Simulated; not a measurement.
# Fe2Cr4O8, a composed functional: a self-consistent calculation at fixed positions

Program: an electronic-structure code (development build), plane waves with its own PAW datasets. The cell is strained, with displaced atoms. It was generated, and needn't be a real material.

## Input

Lengths are in Å, energies in eV and positions fractional. Keys for the starting density, mixing and convergence are left out.

```yaml
crystal:
  lattice:
    - [0.004581, 4.163504, 4.175209]
    - [4.171012, -0.008389, 4.188178]
    - [4.15503, 4.160492, 0.007593]
  atoms:
    - { symbol: Fe, position: [0.121191, 0.123429, 0.107811] }
    - { symbol: Fe, position: [0.872739, 0.873763, 0.867175] }
    - { symbol: Cr, position: [0.508542, 0.497122, 0.489465] }
    - { symbol: Cr, position: [0.996312, 0.526163, 0.495031] }
    - { symbol: Cr, position: [0.505822, 0.495308, 0.999368] }
    - { symbol: Cr, position: [0.50209, 0.998069, 0.503713] }
    - { symbol: O, position: [0.256993, 0.252595, 0.264746] }
    - { symbol: O, position: [0.281105, 0.735394, 0.741433] }
    - { symbol: O, position: [0.275702, 0.262659, 0.720798] }
    - { symbol: O, position: [0.76021, 0.285329, 0.725409] }
    - { symbol: O, position: [0.717637, 0.252885, 0.264101] }
    - { symbol: O, position: [0.723976, 0.739911, 0.746677] }
    - { symbol: O, position: [0.247453, 0.723389, 0.26132] }
    - { symbol: O, position: [0.754473, 0.743549, 0.275195] }
kpoints:
  mp_grid: { grid: [4, 4, 4], shift: [0.0, 0.0, 0.0] }
magnetization:
  spin_polarized: false
scf:
  occupations: { method: fermi_dirac }
  lower_state_search: "off"
hamiltonian:
  pseudopotentials: { kind: paw }
  xc: { exchange: b88, correlation: pbe }
total_charge: -1
basis:
  ecutwfc: 420
```

## Result

- Free energy: -27045.5089 eV per cell, -1931.8221 eV per atom (its zero depends on the PAW datasets)
- Energy extrapolated to zero smearing: -27045.1543 eV per cell
- Valence electrons: 137
- k-points at the start of the run: 36
- Spin: not polarised

Electrons near each atom are the smooth valence density's integral over a sphere (radii in Å: Fe 1.40, Cr 1.40, O 0.95). The spheres may overlap, only waves up to 11 Å⁻¹ are summed, and the values aren't ionic charges.

| Atom | Electrons |
|---|---|
| Fe 1 | 16.16 |
| Fe 2 | 16.01 |
| Cr 3 | 14.11 |
| Cr 4 | 14.35 |
| Cr 5 | 14.15 |
| Cr 6 | 14.23 |
| O 7 | 5.68 |
| O 8 | 5.72 |
| O 9 | 5.76 |
| O 10 | 5.72 |
| O 11 | 5.77 |
| O 12 | 5.80 |
| O 13 | 5.76 |
| O 14 | 5.74 |

Long-wave Fourier components of the smooth valence density, as its integral over the cell times exp(-iG·r), in electrons:

| h k l | d, Å | Re | Im |
|---|---|---|---|
| 0 1 0 | 4.827 | -7.41 | 1.68 |
| 1 1 1 | 4.814 | 9.27 | -3.81 |
| 1 0 0 | 4.808 | -7.25 | 1.80 |
| 0 0 1 | 4.803 | -7.70 | 0.70 |
| 1 1 0 | 4.178 | 0.15 | 1.32 |
| 1 0 1 | 4.166 | 0.90 | -1.82 |
| 0 1 1 | 4.161 | 0.69 | -0.71 |
| 1 2 1 | 2.955 | -22.7 | 0.86 |
| 0 1 -1 | 2.952 | 23.0 | -2.51 |
| 2 1 1 | 2.948 | -22.9 | 0.08 |
| 1 -1 0 | 2.948 | 23.1 | -2.64 |
| 1 0 -1 | 2.941 | 22.9 | -0.90 |
| 1 1 2 | 2.940 | -22.6 | -3.08 |
| 1 2 0 | 2.523 | -31.0 | -2.92 |

This state isn't known to be the ground state.
